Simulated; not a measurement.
# P2Cu4Be, a composed functional: a self-consistent calculation at fixed positions

Program: an electronic-structure code (development build), plane waves with its own PAW datasets. The cell is a known structure type with other elements put in, at an estimated volume. It was generated, and needn't be a real material.

## Input

Lengths are in Å, energies in eV and positions fractional. Keys for the starting density, mixing and convergence are left out.

```yaml
crystal:
  lattice:
    - [4.474088, 0.0, 0.0]
    - [-2.237044, 3.874674, 0.0]
    - [0.0, -2.583113, 6.707393]
  atoms:
    - { symbol: P, position: [0.07885, 0.1577, 0.23655] }
    - { symbol: P, position: [0.92115, 0.8423, 0.76345] }
    - { symbol: Cu, position: [0.37662, 0.75324, 0.12986] }
    - { symbol: Cu, position: [0.62338, 0.24676, 0.87014] }
    - { symbol: Cu, position: [0.20862, 0.41724, 0.62586] }
    - { symbol: Cu, position: [0.79138, 0.58276, 0.37414] }
    - { symbol: Be, position: [0.0, 0.0, 0.0] }
kpoints:
  mp_grid: { grid: [5, 5, 3], shift: [0.0, 0.0, 0.0] }
magnetization:
  spin_polarized: false
scf:
  occupations: { method: gaussian, width: 0.0725 }
  lower_state_search: "off"
hamiltonian:
  pseudopotentials: { kind: paw }
  xc: { exchange: { pbe: 0.49, slater: 0.51 }, correlation: pbesol }
basis:
  ecutwfc: 420
```

## Result

- Free energy: -27867.3113 eV per cell, -3981.0445 eV per atom (its zero depends on the PAW datasets)
- Energy extrapolated to zero smearing: -27867.3079 eV per cell
- Valence electrons: 88
- k-points at the start of the run: 24
- Spin: not polarised

Electrons near each atom are the smooth valence density's integral over a sphere (radii in Å: P 1.39, Cu 1.40, Be 1.31). The spheres may overlap, only waves up to 11 Å⁻¹ are summed, and the values aren't ionic charges.

| Atom | Electrons |
|---|---|
| P 1 | 4.72 |
| P 2 | 4.72 |
| Cu 3 | 18.21 |
| Cu 4 | 18.21 |
| Cu 5 | 18.17 |
| Cu 6 | 18.17 |
| Be 7 | 3.62 |

Long-wave Fourier components of the smooth valence density, as its integral over the cell times exp(-iG·r), in electrons:

| h k l | d, Å | Re | Im |
|---|---|---|---|
| 0 0 1 | 6.707 | 1.63 | 0.00 |
| 0 1 -1 | 3.805 | -8.84 | 0.00 |
| 1 0 0 | 3.805 | -8.84 | 0.00 |
| 1 -1 0 | 3.805 | -8.84 | 0.00 |
| 0 1 0 | 3.616 | -22.8 | 0.00 |
| 1 0 -1 | 3.616 | -22.8 | 0.00 |
| 1 -1 1 | 3.616 | -22.8 | 0.00 |
| 0 0 2 | 3.354 | -5.63 | 0.00 |
| 1 0 1 | 3.070 | -15.1 | 0.00 |
| 1 -1 -1 | 3.070 | -15.1 | 0.00 |
| 0 1 -2 | 3.070 | -15.1 | 0.00 |
| 0 1 1 | 2.791 | 46.2 | 0.00 |
| 1 0 -2 | 2.791 | 46.2 | 0.00 |
| 1 -1 2 | 2.791 | 46.2 | 0.00 |

This state isn't known to be the ground state.
